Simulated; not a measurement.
# Ge6P6, PBE: a self-consistent calculation at fixed positions

Program: an electronic-structure code (development build), plane waves with its own PAW datasets. The cell is disordered. It was generated, and needn't be a real material.

## Input

Lengths are in Å, energies in eV and positions fractional. Keys for the starting density, mixing and convergence are left out.

```yaml
crystal:
  lattice:
    - [6.575823, 0.422154, -0.265933]
    - [-0.251384, 6.195003, 0.766754]
    - [0.002567, 0.294528, 6.297613]
  atoms:
    - { symbol: Ge, position: [0.833614, 0.024977, 0.236069] }
    - { symbol: Ge, position: [0.553712, 0.69053, 0.406094] }
    - { symbol: Ge, position: [0.500232, 0.227579, 0.423718] }
    - { symbol: Ge, position: [0.16721, 0.955105, 0.580446] }
    - { symbol: Ge, position: [0.752711, 0.916932, 0.719312] }
    - { symbol: Ge, position: [0.156974, 0.500753, 0.532605] }
    - { symbol: P, position: [0.191761, 0.396684, 0.118426] }
    - { symbol: P, position: [0.427693, 0.642122, 0.832498] }
    - { symbol: P, position: [0.175232, 0.850287, 0.066222] }
    - { symbol: P, position: [0.486854, 0.20341, 0.904379] }
    - { symbol: P, position: [0.824244, 0.606138, 0.09412] }
    - { symbol: P, position: [0.893466, 0.30103, 0.842921] }
kpoints:
  mp_grid: { grid: [3, 3, 3], shift: [0.5, 0.5, 0.0] }
magnetization:
  spin_polarized: false
scf:
  occupations: { method: fermi_dirac }
  lower_state_search: "off"
hamiltonian:
  pseudopotentials: { kind: paw }
  xc: pbe
basis:
  ecutwfc: 420
```

## Result

- Free energy: -30296.6933 eV per cell, -2524.7244 eV per atom (its zero depends on the PAW datasets)
- Energy extrapolated to zero smearing: -30296.5705 eV per cell
- Valence electrons: 114
- k-points at the start of the run: 14
- Spin: not polarised

Electrons near each atom are the smooth valence density's integral over a sphere (radii in Å: Ge 1.40, P 1.39). The spheres may overlap, only waves up to 11 Å⁻¹ are summed, and the values aren't ionic charges.

| Atom | Electrons |
|---|---|
| Ge 1 | 12.57 |
| Ge 2 | 12.54 |
| Ge 3 | 12.56 |
| Ge 4 | 12.52 |
| Ge 5 | 12.59 |
| Ge 6 | 12.52 |
| P 7 | 4.11 |
| P 8 | 4.15 |
| P 9 | 4.00 |
| P 10 | 4.04 |
| P 11 | 4.08 |
| P 12 | 4.08 |

Long-wave Fourier components of the smooth valence density, as its integral over the cell times exp(-iG·r), in electrons:

| h k l | d, Å | Re | Im |
|---|---|---|---|
| 1 0 0 | 6.588 | -4.20 | 2.97 |
| 0 0 1 | 6.209 | -29.1 | -1.85 |
| 0 1 0 | 6.156 | 13.5 | 5.90 |
| 0 1 1 | 4.797 | -5.73 | 0.07 |
| 1 0 -1 | 4.613 | 3.52 | 5.90 |
| 1 1 0 | 4.555 | 2.84 | 19.1 |
| 1 -1 0 | 4.443 | 9.74 | 15.1 |
| 1 0 1 | 4.430 | 14.8 | 17.0 |
| 0 1 -1 | 4.042 | 5.40 | -6.32 |
| 1 -1 -1 | 3.900 | -4.28 | 3.31 |
| 1 1 1 | 3.856 | 2.81 | -8.98 |
| 1 1 -1 | 3.513 | -0.14 | 1.07 |
| 1 -1 1 | 3.381 | -1.26 | -3.07 |
| 2 0 0 | 3.294 | -6.36 | -12.6 |

This state isn't known to be the ground state.
